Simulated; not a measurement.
# YbCu4Ga8, PBE: a self-consistent calculation at fixed positions

Program: an electronic-structure code (development build), plane waves with its own PAW datasets. The cell is strained, with displaced atoms. It was generated, and needn't be a real material.

## Input

Lengths are in Å, energies in eV and positions fractional. Keys for the starting density, mixing and convergence are left out.

```yaml
crystal:
  lattice:
    - [-0.068542, 0.046419, 5.240566]
    - [4.432054, -4.344655, 2.52379]
    - [4.3156, 4.159658, -2.638852]
  atoms:
    - { symbol: Yb, position: [0.99242, 0.999763, 0.002982] }
    - { symbol: Cu, position: [0.469964, 0.004891, 0.49778] }
    - { symbol: Cu, position: [0.490827, 0.507819, 0.002717] }
    - { symbol: Cu, position: [0.989707, 0.999371, 0.514756] }
    - { symbol: Cu, position: [0.983825, 0.496668, 0.990154] }
    - { symbol: Ga, position: [0.992267, 0.344058, 0.335248] }
    - { symbol: Ga, position: [0.349238, 0.640472, 0.342958] }
    - { symbol: Ga, position: [0.010655, 0.637823, 0.663499] }
    - { symbol: Ga, position: [0.657344, 0.338971, 0.658185] }
    - { symbol: Ga, position: [0.515755, 0.780999, 0.780538] }
    - { symbol: Ga, position: [0.281035, 0.223781, 0.793143] }
    - { symbol: Ga, position: [0.490255, 0.207469, 0.206888] }
    - { symbol: Ga, position: [0.700071, 0.789438, 0.212604] }
kpoints:
  mp_grid: { grid: [4, 3, 3], shift: [0.5, 0.5, 0.5] }
magnetization:
  spin_polarized: false
scf:
  occupations: { method: fermi_dirac }
  lower_state_search: "off"
hamiltonian:
  pseudopotentials: { kind: paw }
  xc: pbe
basis:
  ecutwfc: 420
```

## Result

- Free energy: -70562.1129 eV per cell, -5427.8548 eV per atom (its zero depends on the PAW datasets)
- Energy extrapolated to zero smearing: -70562.0341 eV per cell
- Valence electrons: 204
- k-points at the start of the run: 18
- Spin: not polarised

Electrons near each atom are the smooth valence density's integral over a sphere (radii in Å: Yb 1.40, Cu 1.40, Ga 1.40). The spheres may overlap, only waves up to 11 Å⁻¹ are summed, and the values aren't ionic charges.

| Atom | Electrons |
|---|---|
| Yb 1 | 22.12 |
| Cu 2 | 18.79 |
| Cu 3 | 18.89 |
| Cu 4 | 18.72 |
| Cu 5 | 18.91 |
| Ga 6 | 12.12 |
| Ga 7 | 12.09 |
| Ga 8 | 12.13 |
| Ga 9 | 12.14 |
| Ga 10 | 12.32 |
| Ga 11 | 12.29 |
| Ga 12 | 12.30 |
| Ga 13 | 12.25 |

Long-wave Fourier components of the smooth valence density, as its integral over the cell times exp(-iG·r), in electrons:

| h k l | d, Å | Re | Im |
|---|---|---|---|
| 0 1 0 | 6.243 | 3.96 | -1.64 |
| 0 0 1 | 5.984 | 7.85 | 1.88 |
| 1 0 -1 | 4.545 | 4.40 | -0.67 |
| 1 0 0 | 4.500 | 2.32 | -0.24 |
| 1 1 0 | 4.443 | 1.41 | -2.53 |
| 1 1 -1 | 4.432 | 3.21 | 1.15 |
| 0 1 1 | 4.370 | -31.0 | -0.78 |
| 0 1 -1 | 4.272 | -30.7 | 1.72 |
| 1 -1 -1 | 3.207 | 13.0 | 2.69 |
| 1 -1 0 | 3.172 | 12.7 | 2.01 |
| 0 2 0 | 3.122 | 31.6 | -2.72 |
| 1 2 0 | 3.112 | 12.5 | 1.85 |
| 1 0 -2 | 3.111 | 11.4 | -0.84 |
| 1 2 -1 | 3.090 | 9.93 | -0.12 |

This state isn't known to be the ground state.
